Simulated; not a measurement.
# Co8B2Nb2, r2SCAN: a self-consistent calculation at fixed positions

Program: an electronic-structure code (development build), plane waves with its own PAW datasets. The cell is a known structure type with other elements put in, then strained and with its atoms displaced. It was generated, and needn't be a real material.

## Input

Lengths are in Å, energies in eV and positions fractional. Keys for the starting density, mixing and convergence are left out.

```yaml
crystal:
  lattice:
    - [4.804904, 0.091511, -0.046911]
    - [-2.323201, 4.050604, -0.029698]
    - [-0.063135, -0.082604, 6.437802]
  atoms:
    - { symbol: Co, position: [0.290748, 0.661021, 0.989185] }
    - { symbol: Co, position: [0.651655, 0.336713, 0.011351] }
    - { symbol: B, position: [0.324873, 0.696841, 0.510273] }
    - { symbol: B, position: [0.631387, 0.343083, 0.505329] }
    - { symbol: Co, position: [0.434667, 0.92701, 0.290502] }
    - { symbol: Co, position: [0.491804, 0.5159, 0.261824] }
    - { symbol: Co, position: [0.991244, 0.510287, 0.259831] }
    - { symbol: Co, position: [0.928618, 0.457599, 0.668131] }
    - { symbol: Co, position: [0.577922, 0.554144, 0.70904] }
    - { symbol: Co, position: [0.496383, 0.020935, 0.728898] }
    - { symbol: Nb, position: [0.030047, 0.044527, 0.005436] }
    - { symbol: Nb, position: [0.989054, 0.013242, 0.500542] }
kpoints:
  mp_grid: { grid: [4, 5, 3], shift: [0.5, 0.5, 0.0] }
magnetization:
  spin_polarized: false
scf:
  occupations: { method: cold, width: 0.0276 }
  lower_state_search: "off"
hamiltonian:
  pseudopotentials: { kind: paw }
  xc: r2scan
basis:
  ecutwfc: 500
```

## Result

- Free energy: -50486.9910 eV per cell, -4207.2493 eV per atom (its zero depends on the PAW datasets)
- Energy extrapolated to zero smearing: -50486.9910 eV per cell
- Valence electrons: 168
- k-points at the start of the run: 30
- Spin: not polarised

Electrons near each atom are the smooth valence density's integral over a sphere (radii in Å: Co 1.39, B 1.15, Nb 1.40). The spheres may overlap, only waves up to 11 Å⁻¹ are summed, and the values aren't ionic charges.

| Atom | Electrons |
|---|---|
| Co 1 | 17.44 |
| Co 2 | 17.56 |
| B 3 | 3.67 |
| B 4 | 4.24 |
| Co 5 | 18.13 |
| Co 6 | 17.81 |
| Co 7 | 17.80 |
| Co 8 | 18.43 |
| Co 9 | 18.15 |
| Co 10 | 17.83 |
| Nb 11 | 11.21 |
| Nb 12 | 11.29 |

Long-wave Fourier components of the smooth valence density, as its integral over the cell times exp(-iG·r), in electrons:

| h k l | d, Å | Re | Im |
|---|---|---|---|
| 0 0 1 | 6.435 | 6.47 | -2.25 |
| 1 0 0 | 4.212 | -23.8 | 3.43 |
| 0 1 0 | 4.093 | -28.2 | 4.74 |
| 1 -1 0 | 4.075 | -28.2 | -6.89 |
| 1 0 -1 | 3.573 | 7.35 | -4.69 |
| 0 1 -1 | 3.494 | -13.1 | -7.14 |
| 1 0 1 | 3.478 | -21.8 | -9.33 |
| 1 -1 -1 | 3.448 | -10.4 | -1.48 |
| 1 -1 1 | 3.437 | 0.88 | -0.13 |
| 0 1 1 | 3.415 | 0.57 | 1.82 |
| 0 0 2 | 3.218 | -24.6 | -12.2 |
| 1 0 -2 | 2.594 | 12.2 | 0.44 |
| 0 1 -2 | 2.561 | 22.4 | -22.3 |
| 1 -1 -2 | 2.529 | 20.3 | 1.24 |

This state isn't known to be the ground state.
